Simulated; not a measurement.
# Se2Sc2, r2SCAN: a self-consistent calculation at fixed positions

Program: an electronic-structure code (development build), plane waves with its own PAW datasets. The cell is a known structure type with other elements put in, at an estimated volume, with no exact symmetry. It was generated, and needn't be a real material.

## Input

Lengths are in Å, energies in eV and positions fractional. Keys for the starting density, mixing and convergence are left out.

```yaml
crystal:
  lattice:
    - [-2.67826065, -0.01252186, 2.67771151]
    - [2.65828991, 0.04682297, 2.65774077]
    - [0.05934583, 5.48005798, 0.03430111]
  atoms:
    - { symbol: Se, position: [0.006111, 0.049319, 0.488953] }
    - { symbol: Se, position: [0.518021, 0.578345, 0.982673] }
    - { symbol: Sc, position: [0.96267, 0.030972, 0.023198] }
    - { symbol: Sc, position: [0.532024, 0.494937, 0.492246] }
kpoints:
  mp_grid: { grid: [5, 5, 4], shift: [0.0, 0.0, 0.5] }
magnetization:
  spin_polarized: false
scf:
  occupations: { method: fermi_dirac }
  lower_state_search: "off"
hamiltonian:
  pseudopotentials: { kind: paw }
  xc: r2scan
basis:
  ecutwfc: 500
```

## Result

- Free energy: -15244.0210 eV per cell, -3811.0053 eV per atom (its zero depends on the PAW datasets)
- Energy extrapolated to zero smearing: -15243.9719 eV per cell
- Valence electrons: 54
- k-points at the start of the run: 50
- Spin: not polarised

Electrons near each atom are the smooth valence density's integral over a sphere (radii in Å: Se 1.40, Sc 1.40). The spheres may overlap, only waves up to 11 Å⁻¹ are summed, and the values aren't ionic charges.

| Atom | Electrons |
|---|---|
| Se 1 | 15.43 |
| Se 2 | 15.41 |
| Sc 3 | 9.75 |
| Sc 4 | 9.69 |

Long-wave Fourier components of the smooth valence density, as the integral over the cell of the density times exp(-iG·r), in electrons:

| h k l | d, Å | Re | Im |
|---|---|---|---|
| 0 0 1 | 5.479 | -0.13 | -1.21 |
| 1 0 0 | 3.787 | 0.01 | 4.24 |
| 0 1 0 | 3.758 | 0.76 | 0.38 |
| 0 1 1 | 3.135 | -8.67 | 5.27 |
| 1 0 -1 | 3.125 | -9.73 | 4.55 |
| 1 0 1 | 3.106 | -9.46 | -0.72 |
| 0 1 -1 | 3.064 | -6.54 | 10.1 |
| 0 0 2 | 2.739 | 31.6 | 2.50 |
| 1 -1 0 | 2.668 | 29.7 | 7.45 |
| 1 1 0 | 2.667 | 29.0 | -9.85 |
| 1 -1 -1 | 2.420 | -0.75 | 4.88 |
| 1 1 1 | 2.410 | -0.79 | -1.80 |
| 1 1 -1 | 2.386 | -1.43 | -0.22 |
| 1 -1 1 | 2.378 | -0.64 | 3.55 |

This state isn't known to be the ground state.
